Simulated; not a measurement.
# Lu2O8Cr2, PBE: a self-consistent calculation at fixed positions

Program: an electronic-structure code (development build), plane waves with its own PAW datasets. The cell is strained, with displaced atoms. It was generated, and needn't be a real material.

## Input

Lengths are in Å, energies in eV and positions fractional. Keys for the starting density, mixing and convergence are left out.

```yaml
crystal:
  lattice:
    - [-3.472314, 3.561234, 3.035618]
    - [3.526736, -3.564019, 3.100482]
    - [3.47924, 3.570945, -3.038776]
  atoms:
    - { symbol: Lu, position: [0.990359, 0.998735, 0.9961] }
    - { symbol: Lu, position: [0.762958, 0.239033, 0.495374] }
    - { symbol: O, position: [0.524966, 0.325192, 0.190918] }
    - { symbol: O, position: [0.073339, 0.384868, 0.317049] }
    - { symbol: O, position: [0.149409, 0.335642, 0.809234] }
    - { symbol: O, position: [0.072142, 0.748517, 0.671904] }
    - { symbol: O, position: [0.235161, 0.912615, 0.322494] }
    - { symbol: O, position: [0.659618, 0.491628, 0.821574] }
    - { symbol: O, position: [0.600225, 0.931799, 0.674266] }
    - { symbol: O, position: [0.648881, 0.830738, 0.168524] }
    - { symbol: Cr, position: [0.485763, 0.494636, 0.99414] }
    - { symbol: Cr, position: [0.2609, 0.756655, 0.505647] }
kpoints:
  mp_grid: { grid: [4, 4, 4], shift: [0.5, 0.0, 0.0] }
magnetization:
  spin_polarized: false
scf:
  occupations: { method: fermi_dirac }
  lower_state_search: "off"
hamiltonian:
  pseudopotentials: { kind: paw }
  xc: pbe
basis:
  ecutwfc: 420
```

## Result

- Free energy: -40769.4558 eV per cell, -3397.4547 eV per atom (its zero depends on the PAW datasets)
- Energy extrapolated to zero smearing: -40769.3078 eV per cell
- Valence electrons: 126
- k-points at the start of the run: 32
- Spin: not polarised

Electrons near each atom are the smooth valence density's integral over a sphere (radii in Å: Lu 1.40, O 0.95, Cr 1.40). The spheres may overlap, only waves up to 11 Å⁻¹ are summed, and the values aren't ionic charges.

| Atom | Electrons |
|---|---|
| Lu 1 | 22.84 |
| Lu 2 | 22.97 |
| O 3 | 5.68 |
| O 4 | 5.75 |
| O 5 | 5.84 |
| O 6 | 5.79 |
| O 7 | 5.78 |
| O 8 | 5.81 |
| O 9 | 5.86 |
| O 10 | 5.86 |
| Cr 11 | 17.19 |
| Cr 12 | 16.99 |

Long-wave Fourier components of the smooth valence density, as its integral over the cell times exp(-iG·r), in electrons:

| h k l | d, Å | Re | Im |
|---|---|---|---|
| 0 0 1 | 5.003 | -0.73 | 0.60 |
| 1 -1 0 | 4.993 | -0.64 | 5.27 |
| 0 1 0 | 4.656 | 8.60 | -7.72 |
| 0 1 -1 | 4.653 | 6.24 | 7.93 |
| 1 0 0 | 4.649 | 7.84 | 7.95 |
| 1 0 -1 | 4.575 | 4.51 | -6.87 |
| 1 -1 1 | 3.566 | 64.0 | 0.26 |
| 1 -1 -1 | 3.503 | 64.5 | -2.39 |
| 1 1 -1 | 3.068 | 2.12 | 3.05 |
| 1 0 1 | 2.832 | 0.36 | 0.11 |
| 1 -2 1 | 2.830 | 4.59 | -0.86 |
| 0 1 1 | 2.817 | -1.65 | 1.17 |
| 0 1 -2 | 2.815 | 1.27 | 0.77 |
| 1 -2 0 | 2.815 | -4.21 | -0.28 |

This state isn't known to be the ground state.
